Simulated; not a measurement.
# Gd4Pd4Mn3S3, r2SCAN: a self-consistent calculation at fixed positions

Program: an electronic-structure code (development build), plane waves with its own PAW datasets. The cell is a stack of two films. It was generated, and needn't be a real material.

## Input

Lengths are in Å, energies in eV and positions fractional. Keys for the starting density, mixing and convergence are left out.

```yaml
crystal:
  lattice:
    - [3.672472, -0.036269, 0.025792]
    - [-0.036269, 3.753332, 0.061342]
    - [0.152341, 0.362321, 21.651496]
  atoms:
    - { symbol: Gd, position: [0.251331, 0.9002, 0.033937] }
    - { symbol: Gd, position: [0.263225, 0.899932, 0.173552] }
    - { symbol: Gd, position: [0.271686, 0.896899, 0.316478] }
    - { symbol: Gd, position: [0.243687, 0.893445, 0.454527] }
    - { symbol: Pd, position: [0.778674, 0.408209, 0.103814] }
    - { symbol: Pd, position: [0.773297, 0.40901, 0.245374] }
    - { symbol: Pd, position: [0.770136, 0.398342, 0.384137] }
    - { symbol: Pd, position: [0.766782, 0.400841, 0.523668] }
    - { symbol: Mn, position: [0.468403, 0.955886, 0.604672] }
    - { symbol: Mn, position: [0.980122, 0.475149, 0.748292] }
    - { symbol: Mn, position: [0.471359, 0.977807, 0.890758] }
    - { symbol: S, position: [0.465845, 0.456559, 0.677649] }
    - { symbol: S, position: [0.975708, 0.979222, 0.819142] }
    - { symbol: S, position: [0.464737, 0.471809, 0.963337] }
kpoints:
  mp_grid: { grid: [5, 5, 1], shift: [0.5, 0.0, 0.0] }
magnetization:
  spin_polarized: false
scf:
  occupations: { method: fermi_dirac }
  lower_state_search: standard
hamiltonian:
  pseudopotentials: { kind: paw }
  xc: r2scan
basis:
  ecutwfc: 500
```

## Result

- Free energy: -79727.0243 eV per cell, -5694.7875 eV per atom (its zero depends on the PAW datasets)
- Energy extrapolated to zero smearing: -79726.5500 eV per cell
- Valence electrons: 207
- k-points at the start of the run: 13
- Spin: not polarised

Electrons near each atom are the smooth valence density's integral over a sphere (radii in Å: Gd 1.40, Pd 1.40, Mn 1.40, S 1.32). The spheres may overlap, only waves up to 11 Å⁻¹ are summed, and the values aren't ionic charges.

| Atom | Electrons |
|---|---|
| Gd 1 | 16.07 |
| Gd 2 | 15.95 |
| Gd 3 | 15.97 |
| Gd 4 | 15.90 |
| Pd 5 | 17.37 |
| Pd 6 | 17.35 |
| Pd 7 | 17.38 |
| Pd 8 | 17.22 |
| Mn 9 | 14.04 |
| Mn 10 | 14.25 |
| Mn 11 | 14.25 |
| S 12 | 5.35 |
| S 13 | 5.36 |
| S 14 | 5.51 |

Long-wave Fourier components of the smooth valence density, as its integral over the cell times exp(-iG·r), in electrons:

| h k l | d, Å | Re | Im |
|---|---|---|---|
| 0 0 1 | 21.641 | -9.73 | -33.2 |
| 0 0 2 | 10.820 | 4.46 | -2.53 |
| 0 0 3 | 7.214 | -7.99 | -7.78 |
| 0 0 4 | 5.410 | -0.52 | -6.99 |
| 0 0 5 | 4.328 | -6.71 | 1.45 |
| 0 1 0 | 3.751 | 2.65 | 0.81 |
| 0 1 1 | 3.717 | 10.7 | 9.75 |
| 0 1 -1 | 3.676 | 9.95 | 3.36 |
| 1 0 0 | 3.672 | -9.44 | 0.39 |
| 1 0 1 | 3.629 | 0.50 | -18.6 |
| 1 0 -1 | 3.611 | -3.23 | -7.81 |
| 0 0 6 | 3.607 | -14.7 | -9.64 |
| 0 1 2 | 3.581 | 12.6 | 11.8 |
| 0 1 -2 | 3.508 | 16.2 | -4.95 |

This state isn't known to be the ground state.
